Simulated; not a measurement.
# NiO2Cu2, PBE0: a self-consistent calculation at fixed positions

Program: an electronic-structure code (development build), plane waves with its own PAW datasets. The cell is a known structure type with other elements put in, at an estimated volume. It was generated, and needn't be a real material.

## Input

Lengths are in Å, energies in eV and positions fractional. Keys for the starting density, mixing and convergence are left out.

```yaml
crystal:
  lattice:
    - [0.0, 2.720848, 0.0]
    - [4.120329, 0.0, 0.0]
    - [2.060165, 1.360424, -4.47636]
  atoms:
    - { symbol: Ni, position: [0.0, 0.0, 0.0], spin: 2.0 }
    - { symbol: O, position: [0.3627, 0.8627, 0.2746] }
    - { symbol: O, position: [0.6373, 0.1373, 0.7254] }
    - { symbol: Cu, position: [0.35758, 0.35758, 0.28484], spin: 1.0 }
    - { symbol: Cu, position: [0.64242, 0.64242, 0.71516], spin: 1.0 }
kpoints:
  mp_grid: { grid: [4, 3, 2], shift: [0, 0, 0] }
magnetization:
  spin_polarized: true
scf:
  occupations: { method: methfessel_paxton, width: 0.2079 }
hamiltonian:
  pseudopotentials: { kind: paw }
  xc: pbe0
basis:
  ecutwfc: 420
```

## Result

The hybrid ran on the mesh above. Its free energy and density were then corrected to a 7×5×4 mesh, by adding the change that a PBE run showed between the two meshes.

- Free energy: -20218.8784 eV per cell, -4043.7757 eV per atom (its zero depends on the PAW datasets)
- Valence electrons: 68
- k-points at the start of the run: 14
- Spin: collinear, with every site's spin moment under 0.01 μB

Electrons near each atom are the smooth valence density's integral over a sphere (radii in Å: Ni 1.38, O 0.95, Cu 1.40). The spheres may overlap, only waves up to 11 Å⁻¹ are summed, and the values aren't ionic charges.

| Atom | Electrons |
|---|---|
| Ni 1 | 18.95 |
| O 2 | 5.77 |
| O 3 | 5.77 |
| Cu 4 | 18.60 |
| Cu 5 | 18.60 |

Long-wave Fourier components of the smooth valence density, as its integral over the cell times exp(-iG·r), in electrons:

| h k l | d, Å | Re | Im |
|---|---|---|---|
| 0 0 1 | 4.476 | 6.79 | 0.00 |
| 0 1 0 | 3.743 | 1.30 | 0.00 |
| 0 1 1 | 3.743 | 1.30 | 0.00 |
| 1 0 0 | 2.603 | -9.67 | 0.00 |
| 1 0 1 | 2.603 | -9.66 | 0.00 |
| 0 1 -1 | 2.417 | 29.1 | 0.00 |
| 0 1 2 | 2.417 | 29.1 | 0.00 |
| 1 1 1 | 2.271 | 29.7 | 0.00 |
| 1 -1 0 | 2.271 | 29.7 | 0.00 |
| 0 0 2 | 2.238 | -17.7 | 0.00 |
| 0 2 1 | 2.060 | 40.5 | 0.00 |
| 1 1 0 | 2.025 | 6.57 | 0.00 |
| 1 -1 1 | 2.025 | 6.57 | 0.00 |
| 1 -1 -1 | 2.025 | 6.56 | 0.00 |

This state isn't known to be the ground state.
